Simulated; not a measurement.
# NiF6Pt, r2SCAN: a self-consistent calculation at fixed positions

Program: an electronic-structure code (development build), plane waves with its own PAW datasets. The cell is strained, with displaced atoms. It was generated, and needn't be a real material.

## Input

Lengths are in Å, energies in eV and positions fractional. Keys for the starting density, mixing and convergence are left out.

```yaml
crystal:
  lattice:
    - [4.984853, 0.010797, -0.124421]
    - [-2.483076, 4.466164, -0.009852]
    - [-2.604392, 1.408158, 4.598344]
  atoms:
    - { symbol: Ni, position: [0.468538, 0.498187, 0.468767] }
    - { symbol: F, position: [0.273961, 0.152862, 0.735978] }
    - { symbol: F, position: [0.890269, 0.353723, 0.802999] }
    - { symbol: F, position: [0.629251, 0.7416, 0.758915] }
    - { symbol: F, position: [0.72663, 0.842939, 0.223464] }
    - { symbol: F, position: [0.075573, 0.593874, 0.241396] }
    - { symbol: F, position: [0.32641, 0.233827, 0.244914] }
    - { symbol: Pt, position: [0.038453, 0.015173, 0.999285] }
kpoints:
  mp_grid: { grid: [5, 4, 4], shift: [0.0, 0.0, 0.0] }
magnetization:
  spin_polarized: true
scf:
  occupations: { method: tetrahedron }
hamiltonian:
  pseudopotentials: { kind: paw }
  xc: r2scan
basis:
  ecutwfc: 500
```

## Result

- Free energy: -23235.9197 eV per cell, -2904.4900 eV per atom (its zero depends on the PAW datasets)
- Valence electrons: 78
- k-points at the start of the run: 42
- Spin: collinear
- Total spin moment of the cell: about 2.0 μB

Electrons near each atom are the smooth valence density's integral over a sphere (radii in Å: Ni 1.38, F 0.96, Pt 1.40). The spheres may overlap, only waves up to 11 Å⁻¹ are summed, and the values aren't ionic charges. The spin moments are the program's own, from other spheres that don't overlap.

| Atom | Electrons | Spin moment, μB |
|---|---|---|
| Ni 1 | 17.76 | 1.66 |
| F 2 | 6.75 | 0.04 |
| F 3 | 6.78 | 0.02 |
| F 4 | 6.72 | 0.04 |
| F 5 | 6.71 | 0.02 |
| F 6 | 6.75 | 0.05 |
| F 7 | 6.95 | 0.02 |
| Pt 8 | 17.76 | 0.04 |

Long-wave Fourier components of the smooth valence density, as its integral over the cell times exp(-iG·r), in electrons:

| h k l | d, Å | Re | Im |
|---|---|---|---|
| 0 0 1 | 4.554 | 2.18 | -3.18 |
| 0 1 0 | 4.290 | -3.44 | -2.74 |
| 1 -1 -1 | 4.174 | -2.34 | -0.16 |
| 1 0 0 | 4.080 | -0.67 | -5.88 |
| 1 0 -1 | 3.777 | 32.3 | 2.04 |
| 0 1 1 | 3.685 | 30.8 | 2.67 |
| 1 -1 0 | 3.621 | 32.6 | 2.06 |
| 0 1 -1 | 2.758 | 16.3 | -4.04 |
| 1 -1 -2 | 2.722 | 16.4 | -0.42 |
| 1 0 1 | 2.613 | 18.1 | 2.94 |
| 1 1 0 | 2.560 | 1.51 | -2.89 |
| 1 -2 -1 | 2.554 | 9.88 | -0.60 |
| 2 -1 -1 | 2.490 | 10.8 | -0.65 |
| 1 0 -2 | 2.380 | -1.82 | -0.92 |

This state isn't known to be the ground state.
